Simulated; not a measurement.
# Ir2O6Sr2, a composed functional: a self-consistent calculation at fixed positions

Program: an electronic-structure code (development build), plane waves with its own PAW datasets. The cell is a known structure type with other elements put in, at an estimated volume. It was generated, and needn't be a real material.

## Input

Lengths are in Å, energies in eV and positions fractional. Keys for the starting density, mixing and convergence are left out.

```yaml
crystal:
  lattice:
    - [2.784263, 4.822482, 0.0]
    - [-2.784263, 4.822482, 0.0]
    - [0.0, -3.214988, 5.264455]
  atoms:
    - { symbol: Ir, position: [0.14183, 0.14183, 0.42549] }
    - { symbol: Ir, position: [0.85817, 0.85817, 0.57451] }
    - { symbol: O, position: [0.44695, 0.71405, 0.2295] }
    - { symbol: O, position: [0.0685, 0.44695, 0.2295] }
    - { symbol: O, position: [0.71405, 0.0685, 0.2295] }
    - { symbol: O, position: [0.55305, 0.28595, 0.7705] }
    - { symbol: O, position: [0.9315, 0.55305, 0.7705] }
    - { symbol: O, position: [0.28595, 0.9315, 0.7705] }
    - { symbol: Sr, position: [0.35471, 0.35471, 0.06413] }
    - { symbol: Sr, position: [0.64529, 0.64529, 0.93587] }
kpoints:
  mp_grid: { grid: [2, 2, 2], shift: [0, 0, 0] }
magnetization:
  spin_polarized: false
scf:
  occupations: { method: gaussian, width: 0.1627 }
hamiltonian:
  pseudopotentials: { kind: paw }
  xc: { exchange: pbe, correlation: pbe, exx: { coeff: 0.312 } }
basis:
  ecutwfc: 420
```

## Result

The hybrid ran on the mesh above. Its free energy and density were then corrected to a 4×4×4 mesh, by adding the change that a PBE run showed between the two meshes.

- Free energy: -34348.9517 eV per cell, -3434.8952 eV per atom (its zero depends on the PAW datasets)
- Valence electrons: 90
- k-points at the start of the run: 4
- Spin: not polarised

Electrons near each atom are the smooth valence density's integral over a sphere (radii in Å: Ir 1.40, O 0.95, Sr 1.40). The spheres may overlap, only waves up to 11 Å⁻¹ are summed, and the values aren't ionic charges.

| Atom | Electrons |
|---|---|
| Ir 1 | 15.17 |
| Ir 2 | 15.17 |
| O 3 | 5.60 |
| O 4 | 5.60 |
| O 5 | 5.60 |
| O 6 | 5.60 |
| O 7 | 5.60 |
| O 8 | 5.60 |
| Sr 9 | 8.98 |
| Sr 10 | 8.98 |

Long-wave Fourier components of the smooth valence density, as its integral over the cell times exp(-iG·r), in electrons:

| h k l | d, Å | Re | Im |
|---|---|---|---|
| 0 0 1 | 5.264 | -6.63 | 0.00 |
| 1 0 0 | 4.612 | 5.12 | 0.00 |
| 0 1 0 | 4.612 | 5.12 | 0.00 |
| 1 1 -1 | 4.612 | 5.12 | 0.00 |
| 1 0 -1 | 4.116 | -11.1 | 0.00 |
| 0 1 -1 | 4.116 | -11.1 | 0.00 |
| 1 1 0 | 4.116 | -11.1 | 0.00 |
| 0 1 1 | 3.055 | -24.7 | 0.00 |
| 1 0 1 | 3.055 | -24.7 | 0.00 |
| 1 1 -2 | 3.055 | -24.7 | 0.00 |
| 1 -1 0 | 2.784 | 14.6 | 0.00 |
| 2 1 -1 | 2.784 | 14.6 | 0.00 |
| 1 2 -1 | 2.784 | 14.6 | 0.00 |
| 0 1 -2 | 2.642 | -1.66 | 0.00 |

This state isn't known to be the ground state.
